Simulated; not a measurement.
# O3TiCd, r2SCAN: a self-consistent calculation at fixed positions

Program: an electronic-structure code (development build), plane waves with its own PAW datasets. The cell is a crystal's, with a point defect. It was generated, and needn't be a real material.

## Input

Lengths are in Å, energies in eV and positions fractional. Keys for the starting density, mixing and convergence are left out.

```yaml
crystal:
  lattice:
    - [3.597462, 0.011801, -0.025031]
    - [0.011801, 3.564275, 0.000142]
    - [-0.025031, 0.000142, 3.660836]
  atoms:
    - { symbol: O, position: [0.0276, 0.98901, 0.048516] }
    - { symbol: Ti, position: [0.518124, 0.473781, 0.462185] }
    - { symbol: O, position: [0.066996, 0.014774, 0.541371] }
    - { symbol: Cd, position: [0.5565, 0.032018, 0.009829] }
    - { symbol: O, position: [0.040534, 0.512214, 0.993885] }
kpoints:
  mp_grid: { grid: [5, 5, 5], shift: [0.5, 0.5, 0.0] }
magnetization:
  spin_polarized: false
scf:
  occupations: { method: gaussian, width: 0.0107 }
  lower_state_search: "off"
hamiltonian:
  pseudopotentials: { kind: paw }
  xc: r2scan
basis:
  ecutwfc: 500
```

## Result

- Free energy: -12464.1338 eV per cell, -2492.8268 eV per atom (its zero depends on the PAW datasets)
- Energy extrapolated to zero smearing: -12464.1337 eV per cell
- Valence electrons: 50
- k-points at the start of the run: 63
- Spin: not polarised

Electrons near each atom are the smooth valence density's integral over a sphere (radii in Å: O 0.95, Ti 1.40, Cd 1.40). The spheres may overlap, only waves up to 11 Å⁻¹ are summed, and the values aren't ionic charges.

| Atom | Electrons |
|---|---|
| O 1 | 5.94 |
| Ti 2 | 11.02 |
| O 3 | 5.60 |
| Cd 4 | 20.26 |
| O 5 | 5.60 |

Long-wave Fourier components of the smooth valence density, as the integral over the cell of the density times exp(-iG·r), in electrons:

| h k l | d, Å | Re | Im |
|---|---|---|---|
| 0 0 1 | 3.661 | 11.6 | -2.89 |
| 1 0 0 | 3.597 | -8.48 | 2.07 |
| 0 1 0 | 3.564 | 11.2 | -4.11 |
| 1 0 -1 | 2.584 | -1.74 | 1.25 |
| 0 1 1 | 2.554 | 13.4 | -0.02 |
| 0 1 -1 | 2.554 | 13.9 | -0.91 |
| 1 0 1 | 2.548 | -0.40 | 5.54 |
| 1 1 0 | 2.540 | -0.19 | 5.57 |
| 1 -1 0 | 2.523 | -2.01 | -1.41 |
| 1 1 -1 | 2.096 | -16.6 | 8.14 |
| 1 -1 -1 | 2.087 | -17.3 | 4.54 |
| 1 1 1 | 2.078 | -15.2 | 5.99 |
| 1 -1 1 | 2.068 | -17.5 | 2.82 |
| 0 0 2 | 1.830 | 18.9 | -1.84 |

This state isn't known to be the ground state.
